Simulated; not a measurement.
# Nb12Tl4, revPBE: a self-consistent calculation at fixed positions

Program: an electronic-structure code (development build), plane waves with its own PAW datasets. The cell is a slab in vacuum. It was generated, and needn't be a real material.

## Input

Lengths are in Å, energies in eV and positions fractional. Keys for the starting density, mixing and convergence are left out.

```yaml
crystal:
  lattice:
    - [5.110541, 0.0, 0.0]
    - [0.129613, 5.356445, 0.0]
    - [0.0, 0.0, 26.41541]
  atoms:
    - { symbol: Nb, position: [0.4495, 0.227095, 0.47468644] }
    - { symbol: Nb, position: [0.425491, 0.182343, 0.67506996] }
    - { symbol: Nb, position: [0.974932, 0.492108, 0.42348124] }
    - { symbol: Nb, position: [0.930879, 0.442608, 0.62714295] }
    - { symbol: Nb, position: [0.471225, 0.70825, 0.47480763] }
    - { symbol: Nb, position: [0.410221, 0.685833, 0.67821813] }
    - { symbol: Nb, position: [0.001147, 0.474947, 0.32178187] }
    - { symbol: Nb, position: [0.944391, 0.466958, 0.52421031] }
    - { symbol: Nb, position: [0.7308, 0.997006, 0.37214236] }
    - { symbol: Nb, position: [0.676222, 0.962085, 0.57677584] }
    - { symbol: Nb, position: [0.219768, 0.993041, 0.37232967] }
    - { symbol: Nb, position: [0.178166, 0.945821, 0.57815895] }
    - { symbol: Tl, position: [0.965326, 0.980325, 0.47383365] }
    - { symbol: Tl, position: [0.912393, 0.949773, 0.67821446] }
    - { symbol: Tl, position: [0.48344, 0.481639, 0.37256325] }
    - { symbol: Tl, position: [0.439572, 0.454297, 0.57563513] }
kpoints:
  mp_grid: { grid: [4, 4, 1], shift: [0.0, 0.0, 0.0] }
magnetization:
  spin_polarized: false
scf:
  occupations: { method: gaussian, width: 0.1078 }
  lower_state_search: "off"
hamiltonian:
  pseudopotentials: { kind: paw }
  xc: revpbe
efield:
  axis: 3
  dipole_correction: true
basis:
  ecutwfc: 420
```

## Result

- Free energy: -100494.5629 eV per cell, -6280.9102 eV per atom (its zero depends on the PAW datasets)
- Energy extrapolated to zero smearing: -100494.4979 eV per cell
- Valence electrons: 208
- k-points at the start of the run: 10
- Spin: not polarised

Electrons near each atom are the smooth valence density's integral over a sphere (radii in Å: Nb 1.40, Tl 1.40). The spheres may overlap, only waves up to 11 Å⁻¹ are summed, and the values aren't ionic charges.

| Atom | Electrons |
|---|---|
| Nb 1 | 11.45 |
| Nb 2 | 11.39 |
| Nb 3 | 11.43 |
| Nb 4 | 11.28 |
| Nb 5 | 11.44 |
| Nb 6 | 11.34 |
| Nb 7 | 11.19 |
| Nb 8 | 11.44 |
| Nb 9 | 11.43 |
| Nb 10 | 11.49 |
| Nb 11 | 11.43 |
| Nb 12 | 11.49 |
| Tl 13 | 11.71 |
| Tl 14 | 11.59 |
| Tl 15 | 11.66 |
| Tl 16 | 11.73 |

Long-wave Fourier components of the smooth valence density, as its integral over the cell times exp(-iG·r), in electrons:

| h k l | d, Å | Re | Im |
|---|---|---|---|
| 0 0 1 | 26.415 | -155 | 12.3 |
| 0 0 2 | 13.208 | 43.9 | -7.42 |
| 0 0 3 | 8.805 | 33.7 | -8.04 |
| 0 0 4 | 6.604 | -35.8 | 12.7 |
| 0 1 0 | 5.356 | -0.80 | -1.19 |
| 0 0 5 | 5.283 | -2.52 | 0.47 |
| 0 1 1 | 5.250 | -2.29 | 11.4 |
| 0 1 -1 | 5.250 | 4.55 | -8.76 |
| 1 0 0 | 5.109 | 1.34 | -2.90 |
| 1 0 1 | 5.016 | 1.39 | -8.27 |
| 1 0 -1 | 5.016 | -2.26 | 10.5 |
| 0 1 2 | 4.964 | 0.66 | -7.54 |
| 0 1 -2 | 4.964 | -4.21 | 5.61 |
| 1 0 2 | 4.765 | -2.12 | 8.52 |

This state isn't known to be the ground state.
